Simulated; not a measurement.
# Ba2FeMoO5, a composed functional: a self-consistent calculation at fixed positions

Program: an electronic-structure code (development build), plane waves with its own PAW datasets. The cell is a crystal's, with a point defect. It was generated, and needn't be a real material.

## Input

Lengths are in Å, energies in eV and positions fractional. Keys for the starting density, mixing and convergence are left out.

```yaml
crystal:
  lattice:
    - [-0.031139, 3.980917, 3.993402]
    - [3.981054, -0.02396, 3.986223]
    - [4.020985, 4.013669, -0.063891]
  atoms:
    - { symbol: Ba, position: [0.244742, 0.253445, 0.255434] }
    - { symbol: Ba, position: [0.75118, 0.753489, 0.752957] }
    - { symbol: Fe, position: [0.494128, 0.505902, 0.501769] }
    - { symbol: Mo, position: [0.009731, 0.00348, 0.991131] }
    - { symbol: O, position: [0.745415, 0.249927, 0.24621] }
    - { symbol: O, position: [0.248627, 0.752417, 0.241034] }
    - { symbol: O, position: [0.762385, 0.24616, 0.750375] }
    - { symbol: O, position: [0.243524, 0.246008, 0.757125] }
    - { symbol: O, position: [0.76113, 0.752725, 0.242198] }
kpoints:
  mp_grid: { grid: [4, 4, 4], shift: [0.0, 0.0, 0.0] }
magnetization:
  spin_polarized: false
scf:
  occupations: { method: fermi_dirac, width: 0.0161 }
  lower_state_search: "off"
hamiltonian:
  pseudopotentials: { kind: paw }
  xc:
    exchange: { pbe: { weight: 1.0, kappa: 0.877, mu: 0.2152 } }
    correlation: pbe
basis:
  ecutwfc: 420
```

## Result

- Free energy: -24169.3856 eV per cell, -2685.4873 eV per atom (its zero depends on the PAW datasets)
- Energy extrapolated to zero smearing: -24169.3854 eV per cell
- Valence electrons: 80
- k-points at the start of the run: 36
- Spin: not polarised

Electrons near each atom are the smooth valence density's integral over a sphere (radii in Å: Ba 1.40, Fe 1.40, Mo 1.40, O 0.95). The spheres may overlap, only waves up to 11 Å⁻¹ are summed, and the values aren't ionic charges.

| Atom | Electrons |
|---|---|
| Ba 1 | 7.43 |
| Ba 2 | 7.43 |
| Fe 3 | 15.77 |
| Mo 4 | 13.23 |
| O 5 | 5.66 |
| O 6 | 5.68 |
| O 7 | 5.68 |
| O 8 | 5.70 |
| O 9 | 5.66 |

Long-wave Fourier components of the smooth valence density, as its integral over the cell times exp(-iG·r), in electrons:

| h k l | d, Å | Re | Im |
|---|---|---|---|
| 0 0 1 | 4.690 | -2.32 | -4.64 |
| 1 0 0 | 4.639 | -2.03 | 4.21 |
| 0 1 0 | 4.628 | -2.73 | -5.04 |
| 1 1 1 | 4.591 | -2.18 | -5.41 |
| 1 1 0 | 4.021 | 17.2 | -0.75 |
| 0 1 1 | 4.016 | 27.3 | 0.42 |
| 1 0 1 | 4.009 | 17.3 | 0.65 |
| 1 0 -1 | 2.867 | 20.1 | -0.41 |
| 0 1 -1 | 2.859 | 11.6 | -0.75 |
| 1 1 2 | 2.840 | 19.9 | -1.08 |
| 1 -1 0 | 2.834 | 19.8 | 0.86 |
| 2 1 1 | 2.819 | 11.4 | 0.40 |
| 1 2 1 | 2.817 | 19.7 | -1.47 |
| 1 1 -1 | 2.446 | -4.91 | 2.80 |

This state isn't known to be the ground state.
